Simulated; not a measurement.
# Se4Na2Sc2, r2SCAN: a self-consistent calculation at fixed positions

Program: an electronic-structure code (development build), plane waves with its own PAW datasets. The cell is a crystal's, with a point defect. It was generated, and needn't be a real material.

## Input

Lengths are in Å, energies in eV and positions fractional. Keys for the starting density, mixing and convergence are left out.

```yaml
crystal:
  lattice:
    - [5.755257, 3.387871, 0.021921]
    - [-1.845761, 3.262023, 0.052581]
    - [-0.063329, -2.104305, 6.708143]
  atoms:
    - { symbol: Se, position: [0.028382, 0.037, 0.984633] }
    - { symbol: Na, position: [0.478017, 0.489578, 0.024252] }
    - { symbol: Sc, position: [0.294782, 0.717863, 0.517641] }
    - { symbol: Sc, position: [0.741038, 0.214312, 0.479826] }
    - { symbol: Se, position: [0.130938, 0.307956, 0.775956] }
    - { symbol: Na, position: [0.661539, 0.882394, 0.750775] }
    - { symbol: Se, position: [0.402894, 0.129391, 0.245688] }
    - { symbol: Se, position: [0.897624, 0.668406, 0.309235] }
kpoints:
  mp_grid: { grid: [3, 5, 3], shift: [0.5, 0.5, 0.0] }
magnetization:
  spin_polarized: false
scf:
  occupations: { method: cold, width: 0.247 }
  lower_state_search: "off"
hamiltonian:
  pseudopotentials: { kind: paw }
  xc: r2scan
total_charge: -1
basis:
  ecutwfc: 500
```

## Result

- Free energy: -29164.6408 eV per cell, -3645.5801 eV per atom (its zero depends on the PAW datasets)
- Energy extrapolated to zero smearing: -29164.6371 eV per cell
- Valence electrons: 105
- k-points at the start of the run: 23
- Spin: not polarised

Electrons near each atom are the smooth valence density's integral over a sphere (radii in Å: Se 1.40, Na 1.40, Sc 1.40). The spheres may overlap, only waves up to 11 Å⁻¹ are summed, and the values aren't ionic charges.

| Atom | Electrons |
|---|---|
| Se 1 | 15.33 |
| Na 2 | 8.59 |
| Sc 3 | 9.49 |
| Sc 4 | 9.80 |
| Se 5 | 15.41 |
| Na 6 | 8.62 |
| Se 7 | 15.35 |
| Se 8 | 15.30 |

Long-wave Fourier components of the smooth valence density, as its integral over the cell times exp(-iG·r), in electrons:

| h k l | d, Å | Re | Im |
|---|---|---|---|
| 0 0 1 | 6.736 | 1.20 | -5.67 |
| 1 0 0 | 6.595 | 8.32 | -6.64 |
| 1 0 -1 | 5.132 | 0.86 | -17.2 |
| 1 0 1 | 4.381 | 10.6 | -0.42 |
| 0 1 0 | 3.635 | 8.23 | -8.05 |
| 0 1 -1 | 3.584 | 0.33 | -9.23 |
| 0 0 2 | 3.368 | -6.89 | 11.5 |
| 2 0 0 | 3.297 | 8.46 | 5.11 |
| 1 1 -1 | 3.234 | -4.01 | -10.7 |
| 1 -1 0 | 3.213 | 11.9 | -0.53 |
| 1 0 -2 | 3.211 | 6.86 | -12.8 |
| 2 0 -1 | 3.164 | -10.6 | 0.19 |
| 1 1 0 | 3.155 | -8.48 | 2.73 |
| 1 -1 1 | 3.070 | -7.99 | 9.19 |

This state isn't known to be the ground state.
